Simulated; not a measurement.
# O4IPrPt2, a composed functional +U: a self-consistent calculation at fixed positions

Program: an electronic-structure code (development build), plane waves with its own PAW datasets. The cell is a known structure type with other elements put in, at an estimated volume. It was generated, and needn't be a real material.

## Input

Lengths are in Å, energies in eV and positions fractional. Keys for the starting density, mixing and convergence are left out.

```yaml
crystal:
  lattice:
    - [3.713515, 0.0, 0.0]
    - [0.0, 3.713515, 0.0]
    - [0.0, 0.0, 8.999823]
  symmetry: { detect: false, time_reversal: true }
  atoms:
    - { symbol: O, position: [0.5, 0.0, 0.85] }
    - { symbol: O, position: [0.0, 0.5, 0.85] }
    - { symbol: O, position: [0.5, 0.0, 0.15] }
    - { symbol: O, position: [0.0, 0.5, 0.15] }
    - { symbol: I, position: [0.0, 0.0, 0.5] }
    - { symbol: Pr, position: [0.0, 0.0, 0.0] }
    - { symbol: Pt, position: [0.5, 0.5, 0.7365] }
    - { symbol: Pt, position: [0.5, 0.5, 0.2635] }
kpoints:
  mp_grid: { grid: [5, 5, 2], shift: [0.0, 0.0, 0.5] }
magnetization:
  spin_polarized: false
scf:
  occupations: { method: fermi_dirac }
hamiltonian:
  pseudopotentials: { kind: paw }
  xc: { exchange: r2scan, correlation: pbesol }
  hubbard:
    projectors: all-electron-ortho-atomic
    sites:
      - { species: I, l: p, u_eff: 5.23 }
      - { species: O, l: p, u_eff: 5.18 }
basis:
  ecutwfc: 500
```

## Result

- Free energy: -41862.6753 eV per cell, -5232.8344 eV per atom (its zero depends on the PAW datasets)
- Energy extrapolated to zero smearing: -41862.4980 eV per cell
- Valence electrons: 90
- k-points at the start of the run: 25
- Spin: not polarised

Electrons near each atom are the smooth valence density's integral over a sphere (radii in Å: O 0.95, I 1.40, Pr 1.40, Pt 1.40). The spheres may overlap, only waves up to 11 Å⁻¹ are summed, and the values aren't ionic charges.

| Atom | Electrons |
|---|---|
| O 1 | 5.78 |
| O 2 | 5.78 |
| O 3 | 5.78 |
| O 4 | 5.78 |
| I 5 | 15.19 |
| Pr 6 | 10.51 |
| Pt 7 | 16.71 |
| Pt 8 | 16.71 |

Eigenvalues of the Hubbard occupation matrices (for one spin):

- O 1 2p: 0.72 0.84 0.89
- O 2 2p: 0.72 0.84 0.89
- O 3 2p: 0.72 0.84 0.89
- O 4 2p: 0.72 0.84 0.89
- I 5 5p: 0.92 0.92 0.94

Long-wave Fourier components of the smooth valence density, as its integral over the cell times exp(-iG·r), in electrons:

| h k l | d, Å | Re | Im |
|---|---|---|---|
| 0 0 1 | 9.000 | 6.42 | 0.00 |
| 0 0 2 | 4.500 | -12.4 | 0.00 |
| 0 1 0 | 3.713 | -6.09 | 0.00 |
| 1 0 0 | 3.713 | -6.09 | 0.00 |
| 0 1 1 | 3.433 | -2.71 | 0.00 |
| 0 1 -1 | 3.433 | -2.71 | 0.00 |
| 1 0 1 | 3.433 | -2.71 | 0.00 |
| 1 0 -1 | 3.433 | -2.71 | 0.00 |
| 0 0 3 | 3.000 | -16.6 | 0.00 |
| 0 1 2 | 2.864 | 35.2 | 0.00 |
| 0 1 -2 | 2.864 | 35.2 | 0.00 |
| 1 0 2 | 2.864 | 35.2 | 0.00 |
| 1 0 -2 | 2.864 | 35.2 | 0.00 |
| 1 1 0 | 2.626 | 15.9 | 0.00 |

This state isn't known to be the ground state.
